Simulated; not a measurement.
# Sn4Ni4Tb4, a composed functional +U: a self-consistent calculation at fixed positions

Program: an electronic-structure code (development build), plane waves with its own PAW datasets. The cell is a known structure type with other elements put in, at an estimated volume. It was generated, and needn't be a real material.

## Input

Lengths are in Å, energies in eV and positions fractional. Keys for the starting density, mixing and convergence are left out.

```yaml
crystal:
  lattice:
    - [7.13044, 0.0, 0.0]
    - [0.0, 4.514004, 0.0]
    - [0.0, 0.0, 7.475817]
  atoms:
    - { symbol: Sn, position: [0.756, 0.25, 0.623] }
    - { symbol: Sn, position: [0.744, 0.75, 0.123] }
    - { symbol: Sn, position: [0.256, 0.25, 0.877] }
    - { symbol: Sn, position: [0.244, 0.75, 0.377] }
    - { symbol: Ni, position: [0.142, 0.25, 0.561] }
    - { symbol: Ni, position: [0.358, 0.75, 0.061] }
    - { symbol: Ni, position: [0.642, 0.25, 0.939] }
    - { symbol: Ni, position: [0.858, 0.75, 0.439] }
    - { symbol: Tb, position: [0.021, 0.25, 0.18] }
    - { symbol: Tb, position: [0.479, 0.75, 0.68] }
    - { symbol: Tb, position: [0.521, 0.25, 0.32] }
    - { symbol: Tb, position: [0.979, 0.75, 0.82] }
kpoints:
  mp_grid: { grid: [3, 4, 3], shift: [0.5, 0.5, 0.5] }
magnetization:
  spin_polarized: false
scf:
  occupations: { method: fermi_dirac }
hamiltonian:
  pseudopotentials: { kind: paw }
  xc: { exchange: slater, correlation: pbe }
  hubbard:
    projectors: all-electron-ortho-atomic
    sites:
      - { species: Ni, l: d, u_eff: 5.81 }
      - { species: Tb, l: f, u_eff: 4.01 }
basis:
  ecutwfc: 420
```

## Result

- Free energy: -84862.8510 eV per cell, -7071.9043 eV per atom (its zero depends on the PAW datasets)
- Energy extrapolated to zero smearing: -84862.5625 eV per cell
- Valence electrons: 204
- k-points at the start of the run: 8
- Spin: not polarised

Electrons near each atom are the smooth valence density's integral over a sphere (radii in Å: Sn 1.40, Ni 1.38, Tb 1.40). The spheres may overlap, only waves up to 11 Å⁻¹ are summed, and the values aren't ionic charges.

| Atom | Electrons |
|---|---|
| Sn 1 | 12.49 |
| Sn 2 | 12.49 |
| Sn 3 | 12.49 |
| Sn 4 | 12.49 |
| Ni 5 | 17.60 |
| Ni 6 | 17.60 |
| Ni 7 | 17.60 |
| Ni 8 | 17.60 |
| Tb 9 | 16.89 |
| Tb 10 | 16.89 |
| Tb 11 | 16.89 |
| Tb 12 | 16.89 |

Eigenvalues of the Hubbard occupation matrices (for one spin):

- Ni 5 3d: 0.89 0.90 0.91 0.91 0.92
- Ni 6 3d: 0.89 0.90 0.91 0.91 0.92
- Ni 7 3d: 0.89 0.90 0.91 0.91 0.92
- Ni 8 3d: 0.89 0.90 0.91 0.91 0.92
- Tb 9 4f: 0.03 0.03 0.16 0.99 1.00 1.00 1.00
- Tb 10 4f: 0.03 0.03 0.16 0.99 1.00 1.00 1.00
- Tb 11 4f: 0.03 0.03 0.16 0.99 1.00 1.00 1.00
- Tb 12 4f: 0.03 0.03 0.16 0.99 1.00 1.00 1.00

Long-wave Fourier components of the smooth valence density, as its integral over the cell times exp(-iG·r), in electrons:

| h k l | d, Å | Re | Im |
|---|---|---|---|
| 1 0 1 | 5.160 | -12.9 | 0.00 |
| 1 0 -1 | 5.160 | -12.9 | 0.00 |
| 0 1 1 | 3.864 | 0.82 | 0.00 |
| 0 1 -1 | 3.864 | -0.82 | 0.00 |
| 0 0 2 | 3.738 | 10.1 | 0.00 |
| 2 0 0 | 3.565 | 0.58 | 0.00 |
| 1 1 1 | 3.397 | 13.2 | 0.00 |
| 1 1 -1 | 3.397 | 13.2 | 0.00 |
| 1 -1 1 | 3.397 | -13.2 | 0.00 |
| 1 -1 -1 | 3.397 | -13.2 | 0.00 |
| 1 0 2 | 3.311 | -0.70 | 0.00 |
| 1 0 -2 | 3.311 | 0.70 | 0.00 |
| 2 0 1 | 3.218 | 7.40 | 0.00 |
| 2 0 -1 | 3.218 | -7.40 | 0.00 |

This state isn't known to be the ground state.
